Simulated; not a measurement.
# Sn2Ti2O6, r2SCAN +U: a self-consistent calculation at fixed positions

Program: an electronic-structure code (development build), plane waves with its own PAW datasets. The cell is a known structure type with other elements put in, at an estimated volume. It was generated, and needn't be a real material.

## Input

Lengths are in Å, energies in eV and positions fractional. Keys for the starting density, mixing and convergence are left out.

```yaml
crystal:
  lattice:
    - [3.81209561, 3.81209561, 0.0]
    - [3.81209561, -3.81209561, 0.0]
    - [0.0, 0.0, 3.81209561]
  atoms:
    - { symbol: Sn, position: [0.0, 0.0, 0.0] }
    - { symbol: Sn, position: [0.5, 0.5, 0.0] }
    - { symbol: Ti, position: [0.0, 0.5, 0.5] }
    - { symbol: Ti, position: [0.5, 0.0, 0.5] }
    - { symbol: O, position: [0.0, 0.5, 0.0] }
    - { symbol: O, position: [0.5, 0.0, 0.0] }
    - { symbol: O, position: [0.25, 0.25, 0.5] }
    - { symbol: O, position: [0.75, 0.75, 0.5] }
    - { symbol: O, position: [0.25, 0.75, 0.5] }
    - { symbol: O, position: [0.75, 0.25, 0.5] }
kpoints:
  mp_grid: { grid: [4, 4, 5], shift: [0.0, 0.0, 0.5] }
magnetization:
  spin_polarized: false
scf:
  occupations: { method: methfessel_paxton, width: 0.1008 }
hamiltonian:
  pseudopotentials: { kind: paw }
  xc: r2scan
  hubbard:
    projectors: all-electron-ortho-atomic
    sites: [{ species: Ti, l: d, u_eff: 4.33 }]
basis:
  ecutwfc: 500
```

## Result

- Free energy: -20497.6680 eV per cell, -2049.7668 eV per atom (its zero depends on the PAW datasets)
- Energy extrapolated to zero smearing: -20497.6680 eV per cell
- Valence electrons: 88
- k-points at the start of the run: 18
- Spin: not polarised

Electrons near each atom are the smooth valence density's integral over a sphere (radii in Å: Sn 1.40, Ti 1.40, O 0.95). The spheres may overlap, only waves up to 11 Å⁻¹ are summed, and the values aren't ionic charges.

| Atom | Electrons |
|---|---|
| Sn 1 | 11.96 |
| Sn 2 | 11.96 |
| Ti 3 | 12.39 |
| Ti 4 | 12.39 |
| O 5 | 5.83 |
| O 6 | 5.83 |
| O 7 | 5.83 |
| O 8 | 5.83 |
| O 9 | 5.83 |
| O 10 | 5.83 |

Eigenvalues of the Hubbard occupation matrices (for one spin):

- Ti 3 3d: 0.15 0.15 0.15 0.30 0.30
- Ti 4 3d: 0.15 0.15 0.15 0.30 0.30

Long-wave Fourier components of the smooth valence density, as the integral over the cell of the density times exp(-iG·r), in electrons:

| h k l | d, Å | Re | Im |
|---|---|---|---|
| 1 1 0 | 3.812 | -7.63 | 0.00 |
| 0 0 1 | 3.812 | -7.63 | 0.00 |
| 1 -1 0 | 3.812 | -7.63 | 0.00 |
| 0 2 0 | 2.696 | 19.3 | 0.00 |
| 1 1 1 | 2.696 | 19.3 | 0.00 |
| 1 1 -1 | 2.696 | 19.3 | 0.00 |
| 1 -1 1 | 2.696 | 19.3 | 0.00 |
| 1 -1 -1 | 2.696 | 19.3 | 0.00 |
| 2 0 0 | 2.696 | 19.3 | 0.00 |
| 0 2 1 | 2.201 | 22.1 | 0.00 |
| 0 2 -1 | 2.201 | 22.1 | 0.00 |
| 2 0 1 | 2.201 | 22.1 | 0.00 |
| 2 0 -1 | 2.201 | 22.1 | 0.00 |
| 2 2 0 | 1.906 | 36.0 | 0.00 |

This state isn't known to be the ground state.
